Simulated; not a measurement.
# Ag2FePbS4, r2SCAN: a self-consistent calculation at fixed positions

Program: an electronic-structure code (development build), plane waves with its own PAW datasets. The cell is a known structure type with other elements put in, then strained and with its atoms displaced. It was generated, and needn't be a real material.

## Input

Lengths are in Å, energies in eV and positions fractional. Keys for the starting density, mixing and convergence are left out.

```yaml
crystal:
  lattice:
    - [0.031884, 5.802594, -0.144441]
    - [5.583832, 0.031884, -0.04624]
    - [2.853364, 3.059387, -5.686865]
  atoms:
    - { symbol: Ag, position: [0.751574, 0.227738, 0.529129] }
    - { symbol: Ag, position: [0.221184, 0.825615, 0.515283] }
    - { symbol: Fe, position: [0.005569, 0.075151, 0.939885] }
    - { symbol: Pb, position: [0.517054, 0.491841, 0.976391] }
    - { symbol: S, position: [0.727775, 0.630317, 0.251403] }
    - { symbol: S, position: [0.426825, 0.906965, 0.648779] }
    - { symbol: S, position: [0.126071, 0.119635, 0.241594] }
    - { symbol: S, position: [0.840732, 0.345294, 0.751623] }
kpoints:
  mp_grid: { grid: [4, 4, 3], shift: [0.5, 0.0, 0.0] }
magnetization:
  spin_polarized: false
scf:
  occupations: { method: cold, width: 0.0378 }
  lower_state_search: "off"
hamiltonian:
  pseudopotentials: { kind: paw }
  xc: r2scan
basis:
  ecutwfc: 500
```

## Result

- Free energy: -35233.1212 eV per cell, -4404.1402 eV per atom (its zero depends on the PAW datasets)
- Energy extrapolated to zero smearing: -35233.1218 eV per cell
- Valence electrons: 92
- k-points at the start of the run: 24
- Spin: not polarised

Electrons near each atom are the smooth valence density's integral over a sphere (radii in Å: Ag 1.40, Fe 1.40, Pb 1.40, S 1.32). The spheres may overlap, only waves up to 11 Å⁻¹ are summed, and the values aren't ionic charges.

| Atom | Electrons |
|---|---|
| Ag 1 | 18.56 |
| Ag 2 | 18.56 |
| Fe 3 | 15.39 |
| Pb 4 | 12.19 |
| S 5 | 5.21 |
| S 6 | 5.90 |
| S 7 | 5.50 |
| S 8 | 5.85 |

Long-wave Fourier components of the smooth valence density, as its integral over the cell times exp(-iG·r), in electrons:

| h k l | d, Å | Re | Im |
|---|---|---|---|
| 0 0 1 | 5.586 | -11.0 | 10.5 |
| 1 0 1 | 5.254 | -0.45 | 2.14 |
| 1 0 0 | 5.043 | 7.18 | 3.98 |
| 0 1 1 | 5.026 | -4.84 | -2.22 |
| 0 1 0 | 4.962 | 12.7 | -9.38 |
| 1 1 1 | 4.043 | -5.77 | 9.72 |
| 1 -1 0 | 4.000 | -6.06 | -4.75 |
| 1 1 2 | 3.350 | 43.1 | 6.05 |
| 1 -1 1 | 3.288 | 40.1 | 0.16 |
| 1 -1 -1 | 3.217 | 45.9 | 18.2 |
| 1 0 2 | 3.207 | 1.67 | 4.80 |
| 1 1 0 | 3.205 | 41.8 | -18.8 |
| 0 1 2 | 3.121 | 11.0 | -2.59 |
| 0 1 -1 | 3.075 | -11.2 | -8.86 |

This state isn't known to be the ground state.
